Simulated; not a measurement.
# Au2As8Pr4Ag4, PBE: a self-consistent calculation at fixed positions

Program: an electronic-structure code (development build), plane waves with its own PAW datasets. The cell is a stack of two films. It was generated, and needn't be a real material.

## Input

Lengths are in Å, energies in eV and positions fractional. Keys for the starting density, mixing and convergence are left out.

```yaml
crystal:
  lattice:
    - [4.379559, -0.005323, -0.008739]
    - [0.004181, -3.467668, 0.014445]
    - [-0.050691, -0.10667, 25.321101]
  atoms:
    - { symbol: Au, position: [0.470488, 0.685968, 0.017997] }
    - { symbol: Au, position: [0.975186, 0.412199, 0.067816] }
    - { symbol: As, position: [0.022764, 0.102832, 0.592739] }
    - { symbol: As, position: [0.460143, 0.541648, 0.147139] }
    - { symbol: As, position: [0.049676, 0.024821, 0.146753] }
    - { symbol: As, position: [0.511472, 0.520559, 0.591425] }
    - { symbol: Pr, position: [0.491942, 0.020028, 0.698584] }
    - { symbol: Pr, position: [0.015901, 0.507277, 0.939871] }
    - { symbol: Pr, position: [0.508607, 0.029383, 0.25618] }
    - { symbol: Pr, position: [0.992682, 0.475333, 0.488018] }
    - { symbol: Ag, position: [0.98375, 0.004458, 0.819563] }
    - { symbol: Ag, position: [0.511385, 0.530124, 0.822071] }
    - { symbol: Ag, position: [0.056806, 0.965709, 0.371284] }
    - { symbol: Ag, position: [0.555351, 0.514722, 0.376461] }
    - { symbol: As, position: [0.476018, 0.025673, 0.90429] }
    - { symbol: As, position: [0.948017, 0.551994, 0.742578] }
    - { symbol: As, position: [0.528579, 0.981855, 0.447752] }
    - { symbol: As, position: [0.047873, 0.499437, 0.289688] }
kpoints:
  mp_grid: { grid: [4, 5, 1], shift: [0.0, 0.0, 0.0] }
magnetization:
  spin_polarized: false
scf:
  occupations: { method: fermi_dirac }
  lower_state_search: "off"
hamiltonian:
  pseudopotentials: { kind: paw }
  xc: pbe
basis:
  ecutwfc: 420
```

## Result

- Free energy: -123253.0203 eV per cell, -6847.3900 eV per atom (its zero depends on the PAW datasets)
- Energy extrapolated to zero smearing: -123252.1356 eV per cell
- Valence electrons: 286
- k-points at the start of the run: 11
- Spin: not polarised

Electrons near each atom are the smooth valence density's integral over a sphere (radii in Å: Au 1.40, As 1.40, Pr 1.40, Ag 1.40). The spheres may overlap, only waves up to 11 Å⁻¹ are summed, and the values aren't ionic charges.

| Atom | Electrons |
|---|---|
| Au 1 | 17.83 |
| Au 2 | 17.90 |
| As 3 | 13.98 |
| As 4 | 14.02 |
| As 5 | 14.14 |
| As 6 | 13.95 |
| Pr 7 | 10.46 |
| Pr 8 | 10.52 |
| Pr 9 | 10.51 |
| Pr 10 | 10.49 |
| Ag 11 | 18.18 |
| Ag 12 | 18.15 |
| Ag 13 | 18.16 |
| Ag 14 | 18.26 |
| As 15 | 14.18 |
| As 16 | 14.21 |
| As 17 | 14.30 |
| As 18 | 14.21 |

Long-wave Fourier components of the smooth valence density, as its integral over the cell times exp(-iG·r), in electrons:

| h k l | d, Å | Re | Im |
|---|---|---|---|
| 0 0 1 | 25.320 | 7.07 | -3.02 |
| 0 0 2 | 12.660 | -1.41 | 24.9 |
| 0 0 3 | 8.440 | -3.77 | -27.4 |
| 0 0 4 | 6.330 | -31.7 | -29.2 |
| 0 0 5 | 5.064 | 25.5 | 6.81 |
| 1 0 0 | 4.380 | -1.26 | -5.30 |
| 1 0 -1 | 4.318 | 10.7 | -2.53 |
| 1 0 1 | 4.312 | -12.1 | -11.1 |
| 0 0 6 | 4.220 | -8.34 | 8.58 |
| 1 0 -2 | 4.144 | -7.43 | 9.80 |
| 1 0 2 | 4.134 | -18.0 | -11.7 |
| 1 0 -3 | 3.894 | -11.2 | 8.59 |
| 1 0 3 | 3.881 | 9.82 | -13.5 |
| 0 0 7 | 3.617 | 22.0 | -6.02 |

This state isn't known to be the ground state.
